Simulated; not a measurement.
# In4Au2Eu2, r2SCAN: a self-consistent calculation at fixed positions

Program: an electronic-structure code (development build), plane waves with its own PAW datasets. The cell is a slab in vacuum. It was generated, and needn't be a real material.

## Input

Lengths are in Å, energies in eV and positions fractional. Keys for the starting density, mixing and convergence are left out.

```yaml
crystal:
  lattice:
    - [5.788653, 0.0, 0.0]
    - [0.016847, 7.355691, 0.0]
    - [0.0, 0.0, 16.334622]
  atoms:
    - { symbol: In, position: [0.263502, 0.964675, 0.0392] }
    - { symbol: In, position: [0.468455, 0.476136, 0.211551] }
    - { symbol: In, position: [0.482423, 0.053726, 0.222808] }
    - { symbol: In, position: [0.229243, 0.561562, 0.032852] }
    - { symbol: Au, position: [0.227142, 0.756432, 0.183322] }
    - { symbol: Au, position: [0.500979, 0.276788, 0.075741] }
    - { symbol: Eu, position: [0.706696, 0.749604, 0.105894] }
    - { symbol: Eu, position: [0.97523, 0.259727, 0.142804] }
kpoints:
  mp_grid: { grid: [3, 3, 1], shift: [0.0, 0.0, 0.0] }
magnetization:
  spin_polarized: false
scf:
  occupations: { method: fermi_dirac, width: 0.0612 }
  lower_state_search: standard
hamiltonian:
  pseudopotentials: { kind: paw }
  xc: r2scan
basis:
  ecutwfc: 500
```

## Result

- Free energy: -66318.7885 eV per cell, -8289.8486 eV per atom (its zero depends on the PAW datasets)
- Energy extrapolated to zero smearing: -66318.7085 eV per cell
- Valence electrons: 124
- k-points at the start of the run: 5
- Spin: not polarised

Electrons near each atom are the smooth valence density's integral over a sphere (radii in Å: In 1.40, Au 1.40, Eu 1.40). The spheres may overlap, only waves up to 11 Å⁻¹ are summed, and the values aren't ionic charges.

| Atom | Electrons |
|---|---|
| In 1 | 11.49 |
| In 2 | 11.61 |
| In 3 | 11.45 |
| In 4 | 11.50 |
| Au 5 | 17.97 |
| Au 6 | 17.96 |
| Eu 7 | 14.71 |
| Eu 8 | 14.68 |

Long-wave Fourier components of the smooth valence density, as the integral over the cell of the density times exp(-iG·r), in electrons:

| h k l | d, Å | Re | Im |
|---|---|---|---|
| 0 0 1 | 16.335 | 77.5 | -79.3 |
| 0 0 2 | 8.167 | -1.68 | -77.4 |
| 0 1 0 | 7.356 | -3.14 | 1.63 |
| 0 1 1 | 6.707 | -1.61 | 1.13 |
| 0 1 -1 | 6.707 | -4.98 | -1.30 |
| 1 0 0 | 5.789 | -25.3 | -25.8 |
| 0 1 2 | 5.466 | -2.08 | -0.23 |
| 0 1 -2 | 5.466 | -1.69 | -6.57 |
| 1 0 1 | 5.456 | -24.6 | 1.48 |
| 1 0 -1 | 5.456 | 1.01 | -34.1 |
| 0 0 3 | 5.445 | -27.0 | -25.7 |
| 1 0 2 | 4.723 | -2.65 | 7.23 |
| 1 0 -2 | 4.723 | 12.2 | -12.4 |
| 1 1 0 | 4.554 | 10.4 | 5.89 |

This state isn't known to be the ground state. Spin polarisation was switched off, and a magnetic state may lie much lower.
